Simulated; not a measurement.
# B4P2Fe10, PBE: a self-consistent calculation at fixed positions

Program: an electronic-structure code (development build), plane waves with its own PAW datasets. The cell is disordered. It was generated, and needn't be a real material.

## Input

Lengths are in Å, energies in eV and positions fractional. Keys for the starting density, mixing and convergence are left out.

```yaml
crystal:
  lattice:
    - [5.319277, 0.542499, -0.412127]
    - [0.095088, 6.161599, 0.487213]
    - [-0.30231, -0.078023, 5.465477]
  atoms:
    - { symbol: B, position: [0.434204, 0.030539, 0.659885] }
    - { symbol: B, position: [0.525038, 0.529068, 0.287397] }
    - { symbol: B, position: [0.318149, 0.790772, 0.071549] }
    - { symbol: B, position: [0.471292, 0.094465, 0.996301] }
    - { symbol: P, position: [0.18487, 0.508373, 0.05297] }
    - { symbol: P, position: [0.794279, 0.978349, 0.893307] }
    - { symbol: Fe, position: [0.708793, 0.248343, 0.509326] }
    - { symbol: Fe, position: [0.790659, 0.300638, 0.094238] }
    - { symbol: Fe, position: [0.339128, 0.728092, 0.528023] }
    - { symbol: Fe, position: [0.738127, 0.865636, 0.505576] }
    - { symbol: Fe, position: [0.251051, 0.287016, 0.399502] }
    - { symbol: Fe, position: [0.824163, 0.676301, 0.153308] }
    - { symbol: Fe, position: [0.439109, 0.398937, 0.784712] }
    - { symbol: Fe, position: [0.102537, 0.171959, 0.790998] }
    - { symbol: Fe, position: [0.858535, 0.530073, 0.746833] }
    - { symbol: Fe, position: [0.050479, 0.979478, 0.258475] }
kpoints:
  mp_grid: { grid: [4, 3, 4], shift: [0.5, 0.0, 0.5] }
magnetization:
  spin_polarized: false
scf:
  occupations: { method: fermi_dirac }
  lower_state_search: "off"
hamiltonian:
  pseudopotentials: { kind: paw }
  xc: pbe
basis:
  ecutwfc: 420
```

## Result

- Free energy: -46931.8175 eV per cell, -2933.2386 eV per atom (its zero depends on the PAW datasets)
- Energy extrapolated to zero smearing: -46931.3543 eV per cell
- Valence electrons: 182
- k-points at the start of the run: 24
- Spin: not polarised

Electrons near each atom are the smooth valence density's integral over a sphere (radii in Å: B 1.15, P 1.39, Fe 1.40). The spheres may overlap, only waves up to 11 Å⁻¹ are summed, and the values aren't ionic charges.

| Atom | Electrons |
|---|---|
| B 1 | 3.06 |
| B 2 | 2.92 |
| B 3 | 2.66 |
| B 4 | 2.91 |
| P 5 | 5.45 |
| P 6 | 5.45 |
| Fe 7 | 16.20 |
| Fe 8 | 16.29 |
| Fe 9 | 15.84 |
| Fe 10 | 16.12 |
| Fe 11 | 16.08 |
| Fe 12 | 16.24 |
| Fe 13 | 16.34 |
| Fe 14 | 16.26 |
| Fe 15 | 16.02 |
| Fe 16 | 16.17 |

Long-wave Fourier components of the smooth valence density, as its integral over the cell times exp(-iG·r), in electrons:

| h k l | d, Å | Re | Im |
|---|---|---|---|
| 0 1 0 | 6.125 | -8.74 | -19.5 |
| 0 0 1 | 5.409 | -19.5 | 3.28 |
| 1 0 0 | 5.277 | 13.0 | 17.9 |
| 1 1 0 | 4.258 | 6.20 | -6.65 |
| 0 1 1 | 4.224 | 1.09 | -22.0 |
| 1 0 -1 | 4.075 | 11.6 | 21.5 |
| 0 1 -1 | 3.903 | -24.0 | 8.96 |
| 1 -1 0 | 3.780 | 20.8 | -5.82 |
| 1 0 1 | 3.536 | 21.7 | -4.75 |
| 1 1 -1 | 3.445 | -6.08 | -3.95 |
| 1 -1 -1 | 3.343 | 4.03 | -13.8 |
| 1 1 1 | 3.254 | 2.51 | -16.3 |
| 0 2 0 | 3.062 | -26.3 | 9.79 |
| 1 -1 1 | 2.901 | -4.39 | -20.4 |

This state isn't known to be the ground state.
